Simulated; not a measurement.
# PbCsBr3, a composed functional: a self-consistent calculation at fixed positions

Program: an electronic-structure code (development build), plane waves with its own PAW datasets. The cell matches entry 1530681 of the Crystallography Open Database, at 1.028 times its volume per atom.

## Input

Lengths are in Å, energies in eV and positions fractional. Keys for the starting density, mixing and convergence are left out.

```yaml
crystal:
  lattice:
    - [5.657094, 0.0, 0.0]
    - [0.0, 5.657094, 0.0]
    - [0.0, 0.0, 5.657094]
  atoms:
    - { symbol: Pb, position: [0.5, 0.5, 0.5] }
    - { symbol: Cs, position: [0.0, 0.0, 0.0] }
    - { symbol: Br, position: [0.0, 0.5, 0.5] }
    - { symbol: Br, position: [0.5, 0.0, 0.5] }
    - { symbol: Br, position: [0.5, 0.5, 0.0] }
kpoints:
  mp_grid: { grid: [2, 2, 2], shift: [0, 0, 0] }
magnetization:
  spin_polarized: false
scf:
  occupations: { method: cold, width: 0.0617 }
hamiltonian:
  pseudopotentials: { kind: paw }
  xc:
    exchange: hjs_pbesol
    correlation: pbesol
    exx: { coeff: 0.236, omega: 0.159 }
basis:
  ecutwfc: 420
```

## Result

The hybrid ran on the mesh above. Its free energy and density were then corrected to a 3×3×3 mesh, by adding the change that a PBEsol run showed between the two meshes.

- Free energy: -25665.7959 eV per cell, -5133.1592 eV per atom (its zero depends on the PAW datasets)
- Valence electrons: 44
- k-points at the start of the run: 4
- Spin: not polarised

Electrons near each atom are the smooth valence density's integral over a sphere (radii in Å: Pb 1.40, Cs 1.40, Br 1.40). The spheres may overlap, only waves up to 11 Å⁻¹ are summed, and the values aren't ionic charges.

| Atom | Electrons |
|---|---|
| Pb 1 | 11.96 |
| Cs 2 | 6.67 |
| Br 3 | 6.12 |
| Br 4 | 6.12 |
| Br 5 | 6.12 |

Long-wave Fourier components of the smooth valence density, as its integral over the cell times exp(-iG·r), in electrons:

| h k l | d, Å | Re | Im |
|---|---|---|---|
| 0 0 1 | 5.657 | -10.5 | 0.00 |
| 0 1 0 | 5.657 | -10.5 | 0.00 |
| 1 0 0 | 5.657 | -10.5 | 0.00 |
| 0 1 1 | 4.000 | 9.73 | 0.00 |
| 0 1 -1 | 4.000 | 9.73 | 0.00 |
| 1 0 1 | 4.000 | 9.73 | 0.00 |
| 1 0 -1 | 4.000 | 9.73 | 0.00 |
| 1 1 0 | 4.000 | 9.73 | 0.00 |
| 1 -1 0 | 4.000 | 9.73 | 0.00 |
| 1 1 1 | 3.266 | 5.40 | 0.00 |
| 1 1 -1 | 3.266 | 5.40 | 0.00 |
| 1 -1 1 | 3.266 | 5.40 | 0.00 |
| 1 -1 -1 | 3.266 | 5.40 | 0.00 |
| 0 0 2 | 2.829 | 17.3 | 0.00 |

This state isn't known to be the ground state.
